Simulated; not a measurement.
# Bi2Mg2Ba, ωPBEh: a self-consistent calculation at fixed positions

Program: an electronic-structure code (development build), plane waves with its own PAW datasets. The cell is strained, with displaced atoms. It was generated, and needn't be a real material.

## Input

Lengths are in Å, energies in eV and positions fractional. Keys for the starting density, mixing and convergence are left out.

```yaml
crystal:
  lattice:
    - [2.399688, 4.1356, -0.000186]
    - [-2.516535, 4.203061, -0.015709]
    - [0.026255, -0.015522, 8.422453]
  atoms:
    - { symbol: Bi, position: [0.332709, 0.333568, 0.261963] }
    - { symbol: Bi, position: [0.64961, 0.668052, 0.737095] }
    - { symbol: Mg, position: [0.342464, 0.333421, 0.62768] }
    - { symbol: Mg, position: [0.668567, 0.669371, 0.380871] }
    - { symbol: Ba, position: [0.989642, 0.013426, 0.001079] }
kpoints:
  mp_grid: { grid: [3, 3, 1], shift: [0, 0, 0] }
magnetization:
  spin_polarized: false
scf:
  occupations: { method: gaussian, width: 0.274 }
hamiltonian:
  pseudopotentials: { kind: paw }
  xc: wpbeh
basis:
  ecutwfc: 420
```

## Result

The hybrid ran on the mesh above. Its free energy and density were then corrected to a 4×4×2 mesh, by adding the change that a PBE run showed between the two meshes.

- Free energy: -34578.6221 eV per cell, -6915.7244 eV per atom (its zero depends on the PAW datasets)
- Valence electrons: 60
- k-points at the start of the run: 5
- Spin: not polarised

Electrons near each atom are the smooth valence density's integral over a sphere (radii in Å: Bi 1.40, Mg 1.40, Ba 1.40). The spheres may overlap, only waves up to 11 Å⁻¹ are summed, and the values aren't ionic charges.

| Atom | Electrons |
|---|---|
| Bi 1 | 13.01 |
| Bi 2 | 13.03 |
| Mg 3 | 8.80 |
| Mg 4 | 8.80 |
| Ba 5 | 7.34 |

Long-wave Fourier components of the smooth valence density, as the integral over the cell of the density times exp(-iG·r), in electrons:

| h k l | d, Å | Re | Im |
|---|---|---|---|
| 0 0 1 | 8.422 | -7.10 | 0.28 |
| 0 1 0 | 4.286 | -13.2 | -0.34 |
| 0 0 2 | 4.211 | -15.4 | -0.21 |
| 1 0 0 | 4.183 | -14.5 | -0.01 |
| 1 1 0 | 4.168 | -12.1 | -0.27 |
| 0 1 -1 | 3.831 | 19.0 | -0.60 |
| 0 1 1 | 3.809 | 3.28 | -0.94 |
| 1 0 1 | 3.752 | 4.09 | -1.55 |
| 1 0 -1 | 3.741 | 18.4 | 1.28 |
| 1 1 -1 | 3.741 | 2.85 | -1.09 |
| 1 1 1 | 3.730 | 18.7 | 1.13 |
| 0 1 -2 | 3.015 | 21.3 | 0.24 |
| 0 1 2 | 2.993 | 0.87 | 0.45 |
| 1 0 2 | 2.973 | 1.67 | 1.90 |

This state isn't known to be the ground state.
